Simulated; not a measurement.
# PrTe, a composed functional: a self-consistent calculation at fixed positions

Program: an electronic-structure code (development build), plane waves with its own PAW datasets. The cell is a known structure type with other elements put in, at an estimated volume. It was generated, and needn't be a real material.

## Input

Lengths are in Å, energies in eV and positions fractional. Keys for the starting density, mixing and convergence are left out.

```yaml
crystal:
  lattice:
    - [0.0, 3.090853, 3.090853]
    - [3.090853, 0.0, 3.090853]
    - [3.090853, 3.090853, 0.0]
  atoms:
    - { symbol: Pr, position: [0.0, 0.0, 0.0] }
    - { symbol: Te, position: [0.5, 0.5, 0.5] }
kpoints:
  mp_grid: { grid: [5, 5, 5], shift: [0.0, 0.0, 0.0] }
magnetization:
  spin_polarized: false
scf:
  occupations: { method: methfessel_paxton, width: 0.0258 }
  lower_state_search: "off"
hamiltonian:
  pseudopotentials: { kind: paw }
  xc:
    exchange: { pbe: { weight: 1.0, kappa: 1.096, mu: 0.2455 } }
    correlation: pbe
basis:
  ecutwfc: 420
```

## Result

- Free energy: -13978.6851 eV per cell, -6989.3426 eV per atom (its zero depends on the PAW datasets)
- Energy extrapolated to zero smearing: -13978.6854 eV per cell
- Valence electrons: 29
- k-points at the start of the run: 10
- Spin: not polarised

Electrons near each atom are the smooth valence density's integral over a sphere (radii in Å: Pr 1.40, Te 1.40). The spheres may overlap, only waves up to 11 Å⁻¹ are summed, and the values aren't ionic charges.

| Atom | Electrons |
|---|---|
| Pr 1 | 10.48 |
| Te 2 | 14.32 |

Long-wave Fourier components of the smooth valence density, as its integral over the cell times exp(-iG·r), in electrons:

| h k l | d, Å | Re | Im |
|---|---|---|---|
| 0 0 1 | 3.569 | -3.85 | 0.00 |
| 0 1 0 | 3.569 | -3.85 | 0.00 |
| 1 0 0 | 3.569 | -3.85 | 0.00 |
| 1 1 1 | 3.569 | -3.85 | 0.00 |
| 0 1 1 | 3.091 | 15.5 | 0.00 |
| 1 0 1 | 3.091 | 15.5 | 0.00 |
| 1 1 0 | 3.091 | 15.5 | 0.00 |
| 1 2 1 | 2.186 | 9.84 | 0.00 |
| 2 1 1 | 2.186 | 9.84 | 0.00 |
| 0 1 -1 | 2.186 | 9.84 | 0.00 |
| 1 0 -1 | 2.186 | 9.84 | 0.00 |
| 1 1 2 | 2.186 | 9.84 | 0.00 |
| 1 -1 0 | 2.186 | 9.84 | 0.00 |
| 0 1 2 | 1.864 | -3.42 | 0.00 |

This state isn't known to be the ground state.
